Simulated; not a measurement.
# Rb2NaCrF6, PBE: a self-consistent calculation at fixed positions

Program: an electronic-structure code (development build), plane waves with its own PAW datasets. The cell is disordered. It was generated, and needn't be a real material.

## Input

Lengths are in Å, energies in eV and positions fractional. Keys for the starting density, mixing and convergence are left out.

```yaml
crystal:
  lattice:
    - [4.996036, 0.16508, -0.462027]
    - [0.337874, 6.349203, 0.666204]
    - [0.30181, -0.777995, 4.726085]
  atoms:
    - { symbol: Rb, position: [0.673205, 0.523601, 0.078552] }
    - { symbol: Rb, position: [0.677804, 0.032332, 0.275826] }
    - { symbol: Na, position: [0.285803, 0.206135, 0.756613] }
    - { symbol: Cr, position: [0.185658, 0.837938, 0.987135] }
    - { symbol: F, position: [0.165748, 0.515435, 0.962155] }
    - { symbol: F, position: [0.07529, 0.252432, 0.166931] }
    - { symbol: F, position: [0.083826, 0.925961, 0.583599] }
    - { symbol: F, position: [0.831134, 0.821804, 0.700789] }
    - { symbol: F, position: [0.349436, 0.520218, 0.548059] }
    - { symbol: F, position: [0.464628, 0.732548, 0.678312] }
kpoints:
  mp_grid: { grid: [4, 3, 4], shift: [0.0, 0.0, 0.0] }
magnetization:
  spin_polarized: false
scf:
  occupations: { method: fermi_dirac }
  lower_state_search: "off"
hamiltonian:
  pseudopotentials: { kind: paw }
  xc: pbe
basis:
  ecutwfc: 420
```

## Result

- Free energy: -16240.6290 eV per cell, -1624.0629 eV per atom (its zero depends on the PAW datasets)
- Energy extrapolated to zero smearing: -16240.4673 eV per cell
- Valence electrons: 83
- k-points at the start of the run: 26
- Spin: not polarised

Electrons near each atom are the smooth valence density's integral over a sphere (radii in Å: Rb 1.40, Na 1.40, Cr 1.40, F 0.96). The spheres may overlap, only waves up to 11 Å⁻¹ are summed, and the values aren't ionic charges.

| Atom | Electrons |
|---|---|
| Rb 1 | 7.56 |
| Rb 2 | 7.54 |
| Na 3 | 8.45 |
| Cr 4 | 13.07 |
| F 5 | 6.71 |
| F 6 | 6.66 |
| F 7 | 6.75 |
| F 8 | 6.72 |
| F 9 | 6.68 |
| F 10 | 6.67 |

Long-wave Fourier components of the smooth valence density, as the integral over the cell of the density times exp(-iG·r), in electrons:

| h k l | d, Å | Re | Im |
|---|---|---|---|
| 0 1 0 | 6.366 | 3.26 | 12.8 |
| 1 0 0 | 5.003 | 4.87 | -19.8 |
| 0 0 1 | 4.790 | 9.53 | 12.2 |
| 1 1 0 | 4.083 | 7.02 | 1.52 |
| 0 1 -1 | 3.928 | 6.93 | -1.39 |
| 1 -1 0 | 3.800 | 10.9 | 4.18 |
| 0 1 1 | 3.734 | -17.4 | 1.15 |
| 1 0 -1 | 3.512 | -3.92 | -3.88 |
| 1 0 1 | 3.410 | 20.1 | -9.30 |
| 1 1 -1 | 3.200 | 2.28 | -4.75 |
| 0 2 0 | 3.183 | -1.66 | 7.40 |
| 1 1 1 | 3.022 | -4.81 | -7.32 |
| 1 -1 1 | 2.990 | -5.95 | 3.58 |
| 1 -1 -1 | 2.963 | -16.0 | -17.9 |

This state isn't known to be the ground state. Spin polarisation was switched off, and a magnetic state may lie much lower.
